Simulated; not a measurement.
# Ga8Y4, a composed functional: a self-consistent calculation at fixed positions

Program: an electronic-structure code (development build), plane waves with its own PAW datasets. The cell is strained, with displaced atoms. It was generated, and needn't be a real material.

## Input

Lengths are in Å, energies in eV and positions fractional. Keys for the starting density, mixing and convergence are left out.

```yaml
crystal:
  lattice:
    - [2.065089, 3.629638, -4.108393]
    - [-2.109765, 3.645371, 4.099455]
    - [6.302505, 3.593782, 4.131543]
  atoms:
    - { symbol: Ga, position: [0.578987, 0.210649, 0.874609] }
    - { symbol: Ga, position: [0.080239, 0.456247, 0.121533] }
    - { symbol: Ga, position: [0.597785, 0.700771, 0.380615] }
    - { symbol: Ga, position: [0.104935, 0.955582, 0.628998] }
    - { symbol: Ga, position: [0.916658, 0.047696, 0.377372] }
    - { symbol: Ga, position: [0.406639, 0.286691, 0.632671] }
    - { symbol: Ga, position: [0.915836, 0.539847, 0.8761] }
    - { symbol: Ga, position: [0.398881, 0.778927, 0.133717] }
    - { symbol: "Y", position: [0.016134, 0.003005, 0.00261] }
    - { symbol: "Y", position: [0.994149, 0.503004, 0.505255] }
    - { symbol: "Y", position: [0.498019, 0.756295, 0.756345] }
    - { symbol: "Y", position: [0.513202, 0.244687, 0.251263] }
kpoints:
  mp_grid: { grid: [4, 4, 3], shift: [0.5, 0.5, 0.5] }
magnetization:
  spin_polarized: false
scf:
  occupations: { method: fermi_dirac }
  lower_state_search: "off"
hamiltonian:
  pseudopotentials: { kind: paw }
  xc:
    exchange: { pbe: { weight: 1.0, kappa: 0.708, mu: 0.1667 } }
    correlation: lyp
basis:
  ecutwfc: 420
```

## Result

- Free energy: -45322.9267 eV per cell, -3776.9106 eV per atom (its zero depends on the PAW datasets)
- Energy extrapolated to zero smearing: -45322.8498 eV per cell
- Valence electrons: 148
- k-points at the start of the run: 24
- Spin: not polarised

Electrons near each atom are the smooth valence density's integral over a sphere (radii in Å: Ga 1.40, Y 1.40). The spheres may overlap, only waves up to 11 Å⁻¹ are summed, and the values aren't ionic charges.

| Atom | Electrons |
|---|---|
| Ga 1 | 12.34 |
| Ga 2 | 12.38 |
| Ga 3 | 12.31 |
| Ga 4 | 12.35 |
| Ga 5 | 12.32 |
| Ga 6 | 12.39 |
| Ga 7 | 12.36 |
| Ga 8 | 12.30 |
| Y 9 | 8.90 |
| Y 10 | 8.90 |
| Y 11 | 8.90 |
| Y 12 | 8.89 |

Long-wave Fourier components of the smooth valence density, as its integral over the cell times exp(-iG·r), in electrons:

| h k l | d, Å | Re | Im |
|---|---|---|---|
| 0 0 1 | 7.512 | 0.27 | 0.90 |
| 1 0 0 | 5.455 | 0.68 | -2.08 |
| 0 1 1 | 5.442 | -0.45 | 0.01 |
| 0 1 0 | 5.236 | -0.77 | -0.57 |
| 1 0 1 | 5.185 | 2.84 | -2.74 |
| 1 -1 0 | 4.577 | -1.66 | -3.29 |
| 1 -1 -1 | 4.112 | -55.8 | -0.10 |
| 1 0 -1 | 3.909 | -1.36 | -0.25 |
| 0 1 2 | 3.878 | -1.08 | 0.31 |
| 0 0 2 | 3.756 | -1.05 | 0.09 |
| 1 -1 1 | 3.733 | 0.73 | 0.22 |
| 0 1 -1 | 3.661 | -15.7 | -1.30 |
| 1 1 1 | 3.637 | -12.3 | -1.74 |
| 1 0 2 | 3.622 | -16.4 | -0.21 |

This state isn't known to be the ground state.
